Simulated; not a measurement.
# RbK3F2, B3LYP: a self-consistent calculation at fixed positions

Program: an electronic-structure code (development build), plane waves with its own PAW datasets. The system is an isolated atom, molecule or cluster in a periodic box.

## Input

Lengths are in Å, energies in eV and positions fractional. Keys for the starting density, mixing and convergence are left out.

```yaml
crystal:
  lattice:
    - [14.415513, 0.0, 0.0]
    - [0.0, 14.415513, 0.0]
    - [0.0, 0.0, 14.415513]
  atoms:
    - { symbol: Rb, position: [0.5, 0.5, 0.5] }
    - { symbol: K, position: [0.348114245, 0.651885755, 0.651885755] }
    - { symbol: K, position: [0.651885755, 0.348114245, 0.651885755] }
    - { symbol: F, position: [0.651885755, 0.515796119, 0.651885755] }
    - { symbol: K, position: [0.651885755, 0.651885755, 0.348114245] }
    - { symbol: F, position: [0.348114245, 0.651885755, 0.484203881] }
kpoints:
  mp_grid: { grid: [1, 1, 1], shift: [0, 0, 0] }
magnetization:
  spin_polarized: false
scf:
  occupations: { method: fermi_dirac }
hamiltonian:
  pseudopotentials: { kind: paw }
  xc: b3lyp
basis:
  ecutwfc: 420
```

## Result

- Free energy: -9533.8366 eV per cell, -1588.9728 eV per atom (its zero depends on the PAW datasets)
- Valence electrons: 50
- k-points at the start of the run: 1
- Spin: not polarised

Electrons near each atom are the smooth valence density's integral over a sphere (radii in Å: Rb 1.40, K 1.40, F 0.96). The spheres may overlap, only waves up to 11 Å⁻¹ are summed, and the values aren't ionic charges.

| Atom | Electrons |
|---|---|
| Rb 1 | 7.43 |
| K 2 | 7.81 |
| K 3 | 7.82 |
| F 4 | 6.66 |
| K 5 | 7.79 |
| F 6 | 6.66 |

Long-wave Fourier components of the smooth valence density, as its integral over the cell times exp(-iG·r), in electrons:

| h k l | d, Å | Re | Im |
|---|---|---|---|
| 0 0 1 | 14.415 | -34.8 | 11.8 |
| 0 1 0 | 14.415 | -34.8 | 13.6 |
| 1 0 0 | 14.415 | -31.7 | 7.07 |
| 0 1 1 | 10.193 | 30.2 | -19.4 |
| 0 1 -1 | 10.193 | 19.2 | -0.94 |
| 1 0 1 | 10.193 | 22.9 | -8.17 |
| 1 0 -1 | 10.193 | 23.1 | 5.35 |
| 1 1 0 | 10.193 | 32.5 | -14.1 |
| 1 -1 0 | 10.193 | 13.5 | 1.14 |
| 1 1 1 | 8.323 | -25.7 | 24.9 |
| 1 1 -1 | 8.323 | -23.7 | -8.99 |
| 1 -1 1 | 8.323 | -4.48 | -9.92 |
| 1 -1 -1 | 8.323 | -14.9 | 2.88 |
| 0 0 2 | 7.208 | 4.60 | -12.4 |

This state isn't known to be the ground state.
